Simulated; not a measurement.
# MnSbNi2, PBE with spin-orbit coupling: a self-consistent calculation at fixed positions

Program: an electronic-structure code (development build), plane waves with its own PAW datasets. The cell is a known structure type with other elements put in, at an estimated volume. It was generated, and needn't be a real material.

## Input

Lengths are in Å, energies in eV and positions fractional. Keys for the starting density, mixing and convergence are left out.

```yaml
crystal:
  lattice:
    - [0.0, 3.204393, 3.204393]
    - [3.204393, 0.0, 3.204393]
    - [3.204393, 3.204393, 0.0]
  atoms:
    - { symbol: Mn, position: [0.5, 0.5, 0.5], spin: 3.98, spin_axis: [0.0, 0.0, 1.0] }
    - { symbol: Sb, position: [0.0, 0.0, 0.0] }
    - { symbol: Ni, position: [0.25, 0.25, 0.25], spin: 1.77, spin_axis: [0.86603, 0.0, -0.5] }
    - { symbol: Ni, position: [0.75, 0.75, 0.75], spin: 1.77, spin_axis: [-0.86603, 0.0, -0.5] }
kpoints:
  mp_grid: { grid: [5, 5, 5], shift: [0.0, 0.0, 0.0] }
magnetization:
  noncollinear: true
  spin_orbit: true
scf:
  occupations: { method: gaussian, width: 0.0331 }
hamiltonian:
  pseudopotentials: { kind: paw_fr }
  xc: pbe
basis:
  ecutwfc: 420
```

## Result

The moments were held by a constraint that the input above leaves out: spin_locking {"lock_directions": true}.

- Free energy: -22065.7638 eV per cell, -5516.4410 eV per atom (its zero depends on the PAW datasets)
- Energy extrapolated to zero smearing: -22065.7636 eV per cell
- Valence electrons: 66
- k-points at the start of the run: 45
- Spin: spinor wavefunctions
- Total spin moment of the cell: about (0.0, 0.0, 4.0) μB

Electrons near each atom are the smooth valence density's integral over a sphere (radii in Å: Mn 1.40, Sb 1.40, Ni 1.38). The spheres may overlap, only waves up to 11 Å⁻¹ are summed, and the values aren't ionic charges. The spin moments are the program's own, under a smooth weight round each atom that overlaps its neighbours', so an atom can show some of a neighbour's spin and they needn't add up to the total.

| Atom | Electrons | Spin moment (x, y, z), μB |
|---|---|---|
| Mn 1 | 14.02 | 0.00, 0.00, 3.60 |
| Sb 2 | 13.10 | 0.00, 0.00, 0.00 |
| Ni 3 | 17.47 | 0.00, 0.00, 0.03 |
| Ni 4 | 17.47 | 0.00, 0.00, 0.03 |

Long-wave Fourier components of the smooth valence density, as its integral over the cell times exp(-iG·r), in electrons:

| h k l | d, Å | Re | Im |
|---|---|---|---|
| 0 0 1 | 3.700 | -1.25 | 0.00 |
| 0 1 0 | 3.700 | -1.25 | 0.00 |
| 1 0 0 | 3.700 | -1.25 | 0.00 |
| 1 1 1 | 3.700 | -1.25 | 0.00 |
| 0 1 1 | 3.204 | -8.05 | 0.00 |
| 1 0 1 | 3.204 | -8.05 | 0.00 |
| 1 1 0 | 3.204 | -8.05 | 0.00 |
| 0 1 -1 | 2.266 | 38.2 | 0.00 |
| 1 0 -1 | 2.266 | 38.2 | 0.00 |
| 1 1 2 | 2.266 | 38.2 | 0.00 |
| 1 2 1 | 2.266 | 38.2 | 0.00 |
| 1 -1 0 | 2.266 | 38.2 | 0.00 |
| 2 1 1 | 2.266 | 38.2 | 0.00 |
| 0 2 1 | 1.932 | -1.67 | 0.00 |
